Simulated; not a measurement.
# Si4Ir4Er4, PBE: a self-consistent calculation at fixed positions

Program: an electronic-structure code (development build), plane waves with its own PAW datasets. The cell is strained, with displaced atoms. It was generated, and needn't be a real material.

## Input

Lengths are in Å, energies in eV and positions fractional. Keys for the starting density, mixing and convergence are left out.

```yaml
crystal:
  lattice:
    - [6.821307, 0.030633, 0.050438]
    - [0.018919, 4.203894, -0.0139]
    - [0.055752, -0.024878, 7.529171]
  atoms:
    - { symbol: Si, position: [0.249046, 0.243419, 0.361028] }
    - { symbol: Si, position: [0.243613, 0.731346, 0.869503] }
    - { symbol: Si, position: [0.747781, 0.289843, 0.129132] }
    - { symbol: Si, position: [0.733349, 0.749928, 0.646316] }
    - { symbol: Ir, position: [0.156732, 0.239929, 0.075593] }
    - { symbol: Ir, position: [0.345506, 0.737775, 0.562009] }
    - { symbol: Ir, position: [0.642403, 0.235208, 0.442741] }
    - { symbol: Ir, position: [0.849326, 0.739455, 0.929885] }
    - { symbol: Er, position: [0.994546, 0.243065, 0.69348] }
    - { symbol: Er, position: [0.508381, 0.770649, 0.192537] }
    - { symbol: Er, position: [0.495276, 0.215958, 0.816279] }
    - { symbol: Er, position: [0.002678, 0.756741, 0.308601] }
kpoints:
  mp_grid: { grid: [3, 4, 3], shift: [0.5, 0.5, 0.5] }
magnetization:
  spin_polarized: false
scf:
  occupations: { method: fermi_dirac }
  lower_state_search: "off"
hamiltonian:
  pseudopotentials: { kind: paw }
  xc: pbe
basis:
  ecutwfc: 420
```

## Result

- Free energy: -98637.2155 eV per cell, -8219.7680 eV per atom (its zero depends on the PAW datasets)
- Energy extrapolated to zero smearing: -98636.1236 eV per cell
- Valence electrons: 172
- k-points at the start of the run: 18
- Spin: not polarised

Electrons near each atom are the smooth valence density's integral over a sphere (radii in Å: Si 1.40, Ir 1.40, Er 1.40). The spheres may overlap, only waves up to 11 Å⁻¹ are summed, and the values aren't ionic charges.

| Atom | Electrons |
|---|---|
| Si 1 | 3.76 |
| Si 2 | 3.58 |
| Si 3 | 3.57 |
| Si 4 | 3.69 |
| Ir 5 | 16.08 |
| Ir 6 | 15.98 |
| Ir 7 | 15.96 |
| Ir 8 | 16.08 |
| Er 9 | 20.15 |
| Er 10 | 20.20 |
| Er 11 | 20.19 |
| Er 12 | 20.17 |

Long-wave Fourier components of the smooth valence density, as its integral over the cell times exp(-iG·r), in electrons:

| h k l | d, Å | Re | Im |
|---|---|---|---|
| 0 0 1 | 7.528 | 0.37 | -0.27 |
| 1 0 0 | 6.821 | -1.03 | -0.23 |
| 1 0 1 | 5.092 | 1.02 | 0.86 |
| 1 0 -1 | 5.018 | 4.34 | 0.15 |
| 0 1 0 | 4.204 | 6.92 | 0.31 |
| 0 0 2 | 3.764 | -17.3 | 0.63 |
| 0 1 -1 | 3.681 | -35.1 | -0.48 |
| 0 1 1 | 3.660 | 36.9 | -0.64 |
| 1 1 0 | 3.593 | -5.38 | 0.83 |
| 1 -1 0 | 3.564 | -3.32 | -0.70 |
| 2 0 0 | 3.410 | 42.3 | -0.88 |
| 1 0 2 | 3.317 | -22.5 | -1.10 |
| 1 0 -2 | 3.275 | 16.1 | 0.59 |
| 1 1 1 | 3.245 | -31.7 | -1.80 |

This state isn't known to be the ground state.
